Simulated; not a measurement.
# Y4Na3TbS8, r2SCAN: a self-consistent calculation at fixed positions

Program: an electronic-structure code (development build), plane waves with its own PAW datasets. The cell is a crystal's, with a point defect. It was generated, and needn't be a real material.

## Input

Lengths are in Å, energies in eV and positions fractional. Keys for the starting density, mixing and convergence are left out.

```yaml
crystal:
  lattice:
    - [8.273847, 0.031776, 0.010823]
    - [-0.000125, -2.364212, 6.73317]
    - [4.109405, -7.050077, 0.01462]
  atoms:
    - { symbol: "Y", position: [0.221956, 0.506262, 0.992845] }
    - { symbol: "Y", position: [0.196999, 0.497288, 0.53014] }
    - { symbol: "Y", position: [0.687084, 0.476833, 0.009724] }
    - { symbol: "Y", position: [0.724968, 0.507215, 0.504688] }
    - { symbol: Na, position: [0.027374, 0.979726, 0.997368] }
    - { symbol: Na, position: [0.946368, 0.994439, 0.561118] }
    - { symbol: Na, position: [0.547987, 0.978622, 0.001457] }
    - { symbol: Tb, position: [0.506668, 0.011326, 0.508565], spin: 6.0 }
    - { symbol: S, position: [0.151709, 0.775259, 0.193777] }
    - { symbol: S, position: [0.082247, 0.723322, 0.783162] }
    - { symbol: S, position: [0.646076, 0.73635, 0.232913] }
    - { symbol: S, position: [0.658797, 0.754937, 0.708402] }
    - { symbol: S, position: [0.399654, 0.297466, 0.252291] }
    - { symbol: S, position: [0.372183, 0.279704, 0.736076] }
    - { symbol: S, position: [0.868416, 0.263968, 0.213744] }
    - { symbol: S, position: [0.889046, 0.268323, 0.733424] }
kpoints:
  mp_grid: { grid: [3, 3, 3], shift: [0.0, 0.5, 0.0] }
magnetization:
  spin_polarized: true
scf:
  occupations: { method: fermi_dirac }
hamiltonian:
  pseudopotentials: { kind: paw }
  xc: r2scan
basis:
  ecutwfc: 500
```

## Result

- Free energy: -37138.6124 eV per cell, -2321.1633 eV per atom (its zero depends on the PAW datasets)
- Energy extrapolated to zero smearing: -37138.4924 eV per cell
- Valence electrons: 138
- k-points at the start of the run: 14
- Spin: collinear
- Total spin moment of the cell: about 5.8 μB

Electrons near each atom are the smooth valence density's integral over a sphere (radii in Å: Y 1.40, Na 1.40, Tb 1.40, S 1.32). The spheres may overlap, only waves up to 11 Å⁻¹ are summed, and the values aren't ionic charges. The spin moments are the program's own, from other spheres that don't overlap.

| Atom | Electrons | Spin moment, μB |
|---|---|---|
| Y 1 | 8.76 | 0.02 |
| Y 2 | 8.79 | 0.01 |
| Y 3 | 9.02 | 0.01 |
| Y 4 | 8.77 | 0.02 |
| Na 5 | 8.36 | 0.00 |
| Na 6 | 8.35 | 0.00 |
| Na 7 | 8.26 | 0.00 |
| Tb 8 | 16.67 | 5.61 |
| S 9 | 5.32 | 0.00 |
| S 10 | 5.39 | -0.01 |
| S 11 | 5.36 | -0.01 |
| S 12 | 5.45 | -0.01 |
| S 13 | 5.57 | 0.00 |
| S 14 | 5.40 | -0.01 |
| S 15 | 5.35 | -0.01 |
| S 16 | 5.46 | 0.00 |

Long-wave Fourier components of the smooth valence density, as its integral over the cell times exp(-iG·r), in electrons:

| h k l | d, Å | Re | Im |
|---|---|---|---|
| 1 0 0 | 7.055 | -7.77 | 6.44 |
| 1 0 1 | 7.004 | 10.4 | 1.09 |
| 0 1 0 | 6.730 | 1.19 | 0.88 |
| 0 0 1 | 6.664 | -5.37 | 5.88 |
| 0 1 1 | 5.796 | -7.36 | 5.31 |
| 1 -1 0 | 5.357 | -6.20 | 1.60 |
| 1 1 1 | 5.349 | 11.7 | -3.99 |
| 1 1 0 | 4.495 | -6.27 | 7.54 |
| 1 -1 1 | 4.473 | 3.32 | -0.05 |
| 2 0 1 | 4.137 | -7.30 | -8.09 |
| 0 1 -1 | 4.102 | -6.20 | 1.67 |
| 1 -1 -1 | 3.929 | 8.51 | -3.73 |
| 1 0 -1 | 3.927 | 6.93 | -9.08 |
| 1 1 2 | 3.909 | -7.25 | -0.28 |

This state isn't known to be the ground state. An open f shell has many self-consistent states, and a run often ends in a higher one.
